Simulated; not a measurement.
# Cd2C2F6, PBE: a self-consistent calculation at fixed positions

Program: an electronic-structure code (development build), plane waves with its own PAW datasets. The cell is a known structure type with other elements put in, then strained and with its atoms displaced. It was generated, and needn't be a real material.

## Input

Lengths are in Å, energies in eV and positions fractional. Keys for the starting density, mixing and convergence are left out.

```yaml
crystal:
  lattice:
    - [2.042589, -4.635826, -0.033814]
    - [2.087557, -1.882455, -4.265468]
    - [4.341002, 1.929498, 4.22936]
  atoms:
    - { symbol: Cd, position: [0.991331, 0.008478, 0.010845] }
    - { symbol: Cd, position: [0.495862, 0.998245, 0.492517] }
    - { symbol: C, position: [0.734985, 0.494854, 0.733501] }
    - { symbol: C, position: [0.240363, 0.510213, 0.250677] }
    - { symbol: F, position: [0.241316, 0.507313, 0.745096] }
    - { symbol: F, position: [0.258025, 0.984937, 0.723274] }
    - { symbol: F, position: [0.759833, 0.977121, 0.752157] }
    - { symbol: F, position: [0.747439, 0.50373, 0.224915] }
    - { symbol: F, position: [0.775863, 0.996748, 0.235535] }
    - { symbol: F, position: [0.252587, 0.00512, 0.264235] }
kpoints:
  mp_grid: { grid: [4, 5, 3], shift: [0.5, 0.0, 0.0] }
magnetization:
  spin_polarized: false
scf:
  occupations: { method: fermi_dirac, width: 0.025 }
  lower_state_search: "off"
hamiltonian:
  pseudopotentials: { kind: paw }
  xc: pbe
basis:
  ecutwfc: 420
```

## Result

- Free energy: -21840.1523 eV per cell, -2184.0152 eV per atom (its zero depends on the PAW datasets)
- Energy extrapolated to zero smearing: -21840.1296 eV per cell
- Valence electrons: 90
- k-points at the start of the run: 30
- Spin: not polarised

Electrons near each atom are the smooth valence density's integral over a sphere (radii in Å: Cd 1.40, C 1.06, F 0.96). The spheres may overlap, only waves up to 11 Å⁻¹ are summed, and the values aren't ionic charges.

| Atom | Electrons |
|---|---|
| Cd 1 | 19.50 |
| Cd 2 | 19.38 |
| C 3 | 2.73 |
| C 4 | 2.74 |
| F 5 | 6.68 |
| F 6 | 6.70 |
| F 7 | 6.70 |
| F 8 | 6.72 |
| F 9 | 6.77 |
| F 10 | 6.76 |

Long-wave Fourier components of the smooth valence density, as its integral over the cell times exp(-iG·r), in electrons:

| h k l | d, Å | Re | Im |
|---|---|---|---|
| 0 0 1 | 5.691 | -0.53 | -1.97 |
| 1 1 0 | 4.284 | 0.61 | -0.61 |
| 0 1 -1 | 4.245 | -0.01 | 0.94 |
| 1 0 0 | 4.238 | 1.10 | 0.36 |
| 0 1 0 | 3.939 | 37.9 | 1.23 |
| 1 1 -1 | 3.910 | 38.1 | 2.69 |
| 1 0 1 | 3.872 | 37.7 | 3.21 |
| 1 1 1 | 3.081 | 20.0 | 0.89 |
| 1 0 -1 | 3.066 | 20.3 | 4.87 |
| 0 1 -2 | 3.039 | 19.9 | -2.40 |
| 0 0 2 | 2.846 | -8.78 | -4.47 |
| 0 1 1 | 2.720 | -2.56 | -2.43 |
| 1 1 -2 | 2.692 | 1.15 | 2.19 |
| 1 0 2 | 2.678 | 0.72 | -2.45 |

This state isn't known to be the ground state.
